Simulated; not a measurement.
# FeGa2, r2SCAN: a self-consistent calculation at fixed positions

Program: an electronic-structure code (development build), plane waves with its own PAW datasets. The cell is a known structure type with other elements put in, then strained and with its atoms displaced. It was generated, and needn't be a real material.

## Input

Lengths are in Å, energies in eV and positions fractional. Keys for the starting density, mixing and convergence are left out.

```yaml
crystal:
  lattice:
    - [-0.003194, 2.969925, 2.979505]
    - [2.873862, 0.097266, 2.879045]
    - [2.966638, 2.962241, 0.00449]
  atoms:
    - { symbol: Fe, position: [0.949758, 0.962872, 0.001754] }
    - { symbol: Ga, position: [0.252167, 0.285793, 0.235633] }
    - { symbol: Ga, position: [0.750504, 0.691114, 0.755252] }
kpoints:
  mp_grid: { grid: [5, 6, 5], shift: [0.0, 0.5, 0.5] }
magnetization:
  spin_polarized: false
scf:
  occupations: { method: fermi_dirac, width: 0.021 }
  lower_state_search: "off"
hamiltonian:
  pseudopotentials: { kind: paw }
  xc: r2scan
basis:
  ecutwfc: 500
```

## Result

- Free energy: -12064.9873 eV per cell, -4021.6624 eV per atom (its zero depends on the PAW datasets)
- Energy extrapolated to zero smearing: -12064.9851 eV per cell
- Valence electrons: 42
- k-points at the start of the run: 75
- Spin: not polarised

Electrons near each atom are the smooth valence density's integral over a sphere (radii in Å: Fe 1.40, Ga 1.40). The spheres may overlap, only waves up to 11 Å⁻¹ are summed, and the values aren't ionic charges.

| Atom | Electrons |
|---|---|
| Fe 1 | 15.93 |
| Ga 2 | 12.23 |
| Ga 3 | 12.16 |

Long-wave Fourier components of the smooth valence density, as its integral over the cell times exp(-iG·r), in electrons:

| h k l | d, Å | Re | Im |
|---|---|---|---|
| 1 0 0 | 3.416 | 11.6 | 3.87 |
| 1 1 1 | 3.411 | 15.1 | 6.77 |
| 0 0 1 | 3.404 | 13.5 | -0.11 |
| 0 1 0 | 3.262 | 6.11 | 2.41 |
| 1 1 0 | 2.924 | -7.39 | 4.90 |
| 0 1 1 | 2.920 | -6.24 | 0.76 |
| 1 0 1 | 2.915 | -7.03 | 3.07 |
| 2 1 1 | 2.103 | 19.7 | 7.80 |
| 1 0 -1 | 2.102 | 22.7 | 2.29 |
| 1 1 2 | 2.096 | 21.7 | 6.12 |
| 1 2 1 | 2.032 | 17.9 | 7.89 |
| 1 -1 0 | 2.031 | 21.8 | -0.39 |
| 0 1 -1 | 2.028 | 21.3 | 2.63 |
| 2 1 0 | 1.792 | 8.66 | 5.94 |

This state isn't known to be the ground state.
